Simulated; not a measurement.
# Bi4O6K4, r2SCAN: a self-consistent calculation at fixed positions

Program: an electronic-structure code (development build), plane waves with its own PAW datasets. The cell is a known structure type with other elements put in, at an estimated volume. It was generated, and needn't be a real material.

## Input

Lengths are in Å, energies in eV and positions fractional. Keys for the starting density, mixing and convergence are left out.

```yaml
crystal:
  lattice:
    - [6.617925, 0.0, 0.0]
    - [0.0, 6.933506, 0.0]
    - [-2.977509, 0.0, 6.104806]
  atoms:
    - { symbol: Bi, position: [0.33, 0.1243, 0.0676] }
    - { symbol: Bi, position: [0.67, 0.6243, 0.4324] }
    - { symbol: Bi, position: [0.67, 0.8757, 0.9324] }
    - { symbol: Bi, position: [0.33, 0.3757, 0.5676] }
    - { symbol: O, position: [0.3984, 0.3856, 0.2673] }
    - { symbol: O, position: [0.6016, 0.8856, 0.2327] }
    - { symbol: O, position: [0.6016, 0.6144, 0.7327] }
    - { symbol: O, position: [0.3984, 0.1144, 0.7673] }
    - { symbol: K, position: [0.1809, 0.8502, 0.4224] }
    - { symbol: K, position: [0.8191, 0.3502, 0.0776] }
    - { symbol: K, position: [0.8191, 0.1498, 0.5776] }
    - { symbol: K, position: [0.1809, 0.6498, 0.9224] }
    - { symbol: O, position: [0.0, 0.0, 0.0] }
    - { symbol: O, position: [0.0, 0.5, 0.5] }
kpoints:
  mp_grid: { grid: [3, 3, 3], shift: [0.0, 0.0, 0.0] }
magnetization:
  spin_polarized: false
scf:
  occupations: { method: fermi_dirac }
  lower_state_search: "off"
hamiltonian:
  pseudopotentials: { kind: paw }
  xc: r2scan
basis:
  ecutwfc: 500
```

## Result

- Free energy: -59220.4411 eV per cell, -4230.0315 eV per atom (its zero depends on the PAW datasets)
- Energy extrapolated to zero smearing: -59220.3599 eV per cell
- Valence electrons: 132
- k-points at the start of the run: 10
- Spin: not polarised

Electrons near each atom are the smooth valence density's integral over a sphere (radii in Å: Bi 1.40, O 0.95, K 1.40). The spheres may overlap, only waves up to 11 Å⁻¹ are summed, and the values aren't ionic charges.

| Atom | Electrons |
|---|---|
| Bi 1 | 12.90 |
| Bi 2 | 12.90 |
| Bi 3 | 12.90 |
| Bi 4 | 12.90 |
| O 5 | 5.65 |
| O 6 | 5.65 |
| O 7 | 5.65 |
| O 8 | 5.65 |
| K 9 | 7.88 |
| K 10 | 7.88 |
| K 11 | 7.88 |
| K 12 | 7.88 |
| O 13 | 5.65 |
| O 14 | 5.65 |

Long-wave Fourier components of the smooth valence density, as its integral over the cell times exp(-iG·r), in electrons:

| h k l | d, Å | Re | Im |
|---|---|---|---|
| 1 0 0 | 5.948 | -18.1 | 0.00 |
| 0 1 1 | 4.582 | 27.1 | 0.00 |
| 0 1 -1 | 4.582 | 27.1 | 0.00 |
| 1 1 0 | 4.514 | -16.1 | 0.00 |
| 1 -1 0 | 4.514 | 16.1 | 0.00 |
| 1 1 -1 | 4.396 | -1.47 | 0.00 |
| 1 -1 -1 | 4.396 | -1.47 | 0.00 |
| 0 2 0 | 3.467 | 5.96 | 0.00 |
| 1 0 -2 | 3.384 | 23.0 | 0.00 |
| 1 1 1 | 3.162 | -12.2 | 0.00 |
| 1 -1 1 | 3.162 | -12.2 | 0.00 |
| 0 0 2 | 3.052 | 23.9 | 0.00 |
| 1 1 -2 | 3.041 | 2.19 | 0.00 |
| 1 -1 -2 | 3.041 | -2.19 | 0.00 |

This state isn't known to be the ground state.
